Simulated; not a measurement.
# Li4Re4B4, r2SCAN: a self-consistent calculation at fixed positions

Program: an electronic-structure code (development build), plane waves with its own PAW datasets. The cell is a known structure type with other elements put in, at an estimated volume. It was generated, and needn't be a real material.

## Input

Lengths are in Å, energies in eV and positions fractional. Keys for the starting density, mixing and convergence are left out.

```yaml
crystal:
  lattice:
    - [0.0, 4.52837037, 3.02550899]
    - [0.0, -4.52837037, 3.02550899]
    - [5.17740027, 0.0, -3.02550899]
  atoms:
    - { symbol: Li, position: [0.5, 0.5, 0.0] }
    - { symbol: Li, position: [0.0, 0.5, 0.5] }
    - { symbol: Li, position: [0.0, 0.5, 0.0] }
    - { symbol: Li, position: [0.0, 0.0, 0.5] }
    - { symbol: Re, position: [0.50734, 0.25734, 0.51468] }
    - { symbol: Re, position: [0.24266, 0.99266, 0.98532] }
    - { symbol: Re, position: [0.49266, 0.74266, 0.48532] }
    - { symbol: Re, position: [0.75734, 0.00734, 0.01468] }
    - { symbol: B, position: [0.198, 0.302, 0.25] }
    - { symbol: B, position: [0.552, 0.948, 0.25] }
    - { symbol: B, position: [0.802, 0.698, 0.75] }
    - { symbol: B, position: [0.448, 0.052, 0.75] }
kpoints:
  mp_grid: { grid: [4, 4, 4], shift: [0.5, 0.5, 0.0] }
magnetization:
  spin_polarized: false
scf:
  occupations: { method: gaussian, width: 0.1678 }
  lower_state_search: "off"
hamiltonian:
  pseudopotentials: { kind: paw }
  xc: r2scan
basis:
  ecutwfc: 500
```

## Result

- Free energy: -44968.2098 eV per cell, -3747.3508 eV per atom (its zero depends on the PAW datasets)
- Energy extrapolated to zero smearing: -44968.1405 eV per cell
- Valence electrons: 84
- k-points at the start of the run: 15
- Spin: not polarised

Electrons near each atom are the smooth valence density's integral over a sphere (radii in Å: Li 1.40, Re 1.40, B 1.15). The spheres may overlap, only waves up to 11 Å⁻¹ are summed, and the values aren't ionic charges.

| Atom | Electrons |
|---|---|
| Li 1 | 3.14 |
| Li 2 | 3.14 |
| Li 3 | 3.14 |
| Li 4 | 3.14 |
| Re 5 | 14.25 |
| Re 6 | 14.25 |
| Re 7 | 14.25 |
| Re 8 | 14.25 |
| B 9 | 3.55 |
| B 10 | 3.55 |
| B 11 | 3.55 |
| B 12 | 3.55 |

Long-wave Fourier components of the smooth valence density, as its integral over the cell times exp(-iG·r), in electrons:

| h k l | d, Å | Re | Im |
|---|---|---|---|
| 0 1 0 | 4.525 | 19.8 | 0.00 |
| 0 1 -1 | 4.525 | 19.8 | 0.00 |
| 1 0 0 | 4.525 | -19.8 | 0.00 |
| 1 0 -1 | 4.525 | 19.8 | 0.00 |
| 1 -1 1 | 3.409 | 7.84 | 0.00 |
| 1 -1 -1 | 3.409 | -7.84 | 0.00 |
| 0 1 1 | 2.846 | 12.2 | 0.00 |
| 0 1 -2 | 2.846 | 12.2 | 0.00 |
| 1 0 1 | 2.846 | 12.2 | 0.00 |
| 1 0 -2 | 2.846 | -12.2 | 0.00 |
| 1 -2 0 | 2.614 | 13.7 | 0.00 |
| 1 -2 1 | 2.614 | -13.7 | 0.00 |
| 2 -1 0 | 2.614 | -13.7 | 0.00 |
| 2 -1 -1 | 2.614 | -13.7 | 0.00 |

This state isn't known to be the ground state.
